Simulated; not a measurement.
# VF3K, a composed functional: a self-consistent calculation at fixed positions

Program: an electronic-structure code (development build), plane waves with its own PAW datasets. The cell is strained, with displaced atoms. It was generated, and needn't be a real material.

## Input

Lengths are in Å, energies in eV and positions fractional. Keys for the starting density, mixing and convergence are left out.

```yaml
crystal:
  lattice:
    - [4.093025, -0.036712, 0.04878]
    - [-0.036712, 4.101819, -0.044232]
    - [0.04878, -0.044232, 4.190463]
  atoms:
    - { symbol: V, position: [0.502449, 0.519938, 0.503862] }
    - { symbol: F, position: [0.473946, 0.486408, 0.003114] }
    - { symbol: F, position: [0.997701, 0.481685, 0.460165] }
    - { symbol: F, position: [0.499092, 0.040142, 0.49827] }
    - { symbol: K, position: [0.987564, 0.997779, 0.034963] }
kpoints:
  mp_grid: { grid: [3, 3, 3], shift: [0, 0, 0] }
magnetization:
  spin_polarized: false
scf:
  occupations: { method: fermi_dirac }
hamiltonian:
  pseudopotentials: { kind: paw }
  xc: { preset: r2scan0, exx: 0.073 }
basis:
  ecutwfc: 500
```

## Result

The hybrid ran on the mesh above. Its free energy and density were then corrected to a 5×5×4 mesh, by adding the change that an r2SCAN run showed between the two meshes.

- Free energy: -6891.7385 eV per cell, -1378.3477 eV per atom (its zero depends on the PAW datasets)
- Valence electrons: 43
- k-points at the start of the run: 14
- Spin: not polarised

Electrons near each atom are the smooth valence density's integral over a sphere (radii in Å: V 1.40, F 0.96, K 1.40). The spheres may overlap, only waves up to 11 Å⁻¹ are summed, and the values aren't ionic charges.

| Atom | Electrons |
|---|---|
| V 1 | 12.33 |
| F 2 | 6.76 |
| F 3 | 6.77 |
| F 4 | 6.77 |
| K 5 | 7.84 |

Long-wave Fourier components of the smooth valence density, as its integral over the cell times exp(-iG·r), in electrons:

| h k l | d, Å | Re | Im |
|---|---|---|---|
| 0 0 1 | 4.189 | -9.81 | -2.90 |
| 0 1 0 | 4.101 | -9.89 | -1.47 |
| 1 0 0 | 4.092 | -9.75 | -0.31 |
| 1 0 1 | 2.962 | 8.00 | -3.18 |
| 0 1 -1 | 2.962 | 7.84 | 0.43 |
| 1 -1 0 | 2.922 | 7.91 | 0.80 |
| 0 1 1 | 2.900 | 7.16 | 0.66 |
| 1 0 -1 | 2.894 | 7.58 | 1.76 |
| 1 1 0 | 2.871 | 7.40 | 1.26 |
| 1 -1 1 | 2.433 | 11.0 | 1.05 |
| 1 1 1 | 2.370 | 10.6 | 2.38 |
| 1 1 -1 | 2.367 | 10.6 | 1.47 |
| 1 -1 -1 | 2.362 | 10.5 | 0.14 |
| 0 0 2 | 2.094 | 21.1 | 0.28 |

This state isn't known to be the ground state.
